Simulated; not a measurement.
# Ca4Cl4F4, PBE: a self-consistent calculation at fixed positions

Program: an electronic-structure code (development build), plane waves with its own PAW datasets. The cell is a slab in vacuum. It was generated, and needn't be a real material.

## Input

Lengths are in Å, energies in eV and positions fractional. Keys for the starting density, mixing and convergence are left out.

```yaml
crystal:
  lattice:
    - [4.019625, 0.0, 0.0]
    - [-0.061252, 3.907083, 0.0]
    - [0.0, 0.0, 28.93622834]
  atoms:
    - { symbol: Ca, position: [0.190092, 0.193928, 0.42514924] }
    - { symbol: Ca, position: [0.23532, 0.226852, 0.66594197] }
    - { symbol: Ca, position: [0.724208, 0.709742, 0.33794528] }
    - { symbol: Ca, position: [0.73044, 0.723088, 0.56935617] }
    - { symbol: Cl, position: [0.222942, 0.310847, 0.29374941] }
    - { symbol: Cl, position: [0.245511, 0.150052, 0.52661493] }
    - { symbol: Cl, position: [0.736398, 0.721401, 0.46106619] }
    - { symbol: Cl, position: [0.737732, 0.785723, 0.70625059] }
    - { symbol: F, position: [0.762563, 0.217015, 0.3735784] }
    - { symbol: F, position: [0.747823, 0.191291, 0.63039678] }
    - { symbol: F, position: [0.348696, 0.764708, 0.38089321] }
    - { symbol: F, position: [0.226363, 0.719717, 0.61146109] }
kpoints:
  mp_grid: { grid: [5, 5, 1], shift: [0.5, 0.5, 0.0] }
magnetization:
  spin_polarized: false
scf:
  occupations: { method: fermi_dirac, width: 0.1495 }
  lower_state_search: "off"
hamiltonian:
  pseudopotentials: { kind: paw }
  xc: pbe
efield:
  axis: 3
  dipole_correction: true
  amplitude: -0.033
basis:
  ecutwfc: 420
```

## Result

- Free energy: -14843.8750 eV per cell, -1236.9896 eV per atom (its zero depends on the PAW datasets)
- Energy extrapolated to zero smearing: -14843.8750 eV per cell
- Valence electrons: 96
- k-points at the start of the run: 13
- Spin: not polarised

Electrons near each atom are the smooth valence density's integral over a sphere (radii in Å: Ca 1.40, Cl 1.28, F 0.96). The spheres may overlap, only waves up to 11 Å⁻¹ are summed, and the values aren't ionic charges.

| Atom | Electrons |
|---|---|
| Ca 1 | 8.43 |
| Ca 2 | 8.40 |
| Ca 3 | 8.71 |
| Ca 4 | 8.33 |
| Cl 5 | 6.22 |
| Cl 6 | 6.25 |
| Cl 7 | 6.27 |
| Cl 8 | 6.23 |
| F 9 | 6.75 |
| F 10 | 6.72 |
| F 11 | 6.78 |
| F 12 | 6.72 |

Long-wave Fourier components of the smooth valence density, as the integral over the cell of the density times exp(-iG·r), in electrons:

| h k l | d, Å | Re | Im |
|---|---|---|---|
| 0 0 1 | 28.936 | -65.4 | -0.86 |
| 0 0 2 | 14.468 | 4.63 | 1.70 |
| 0 0 3 | 9.645 | 31.6 | -1.93 |
| 0 0 4 | 7.234 | -26.2 | 0.89 |
| 0 0 5 | 5.787 | 5.92 | 1.03 |
| 0 0 6 | 4.823 | 2.83 | -2.41 |
| 0 0 7 | 4.134 | -1.00 | 2.11 |
| 1 0 0 | 4.019 | -0.89 | 1.64 |
| 1 0 1 | 3.981 | -0.59 | 0.90 |
| 1 0 -1 | 3.981 | 1.72 | -2.27 |
| 0 1 0 | 3.907 | 4.60 | 1.68 |
| 1 0 2 | 3.873 | -1.03 | -3.82 |
| 1 0 -2 | 3.873 | 1.84 | 0.98 |
| 0 1 1 | 3.872 | -5.53 | 1.54 |

This state isn't known to be the ground state.
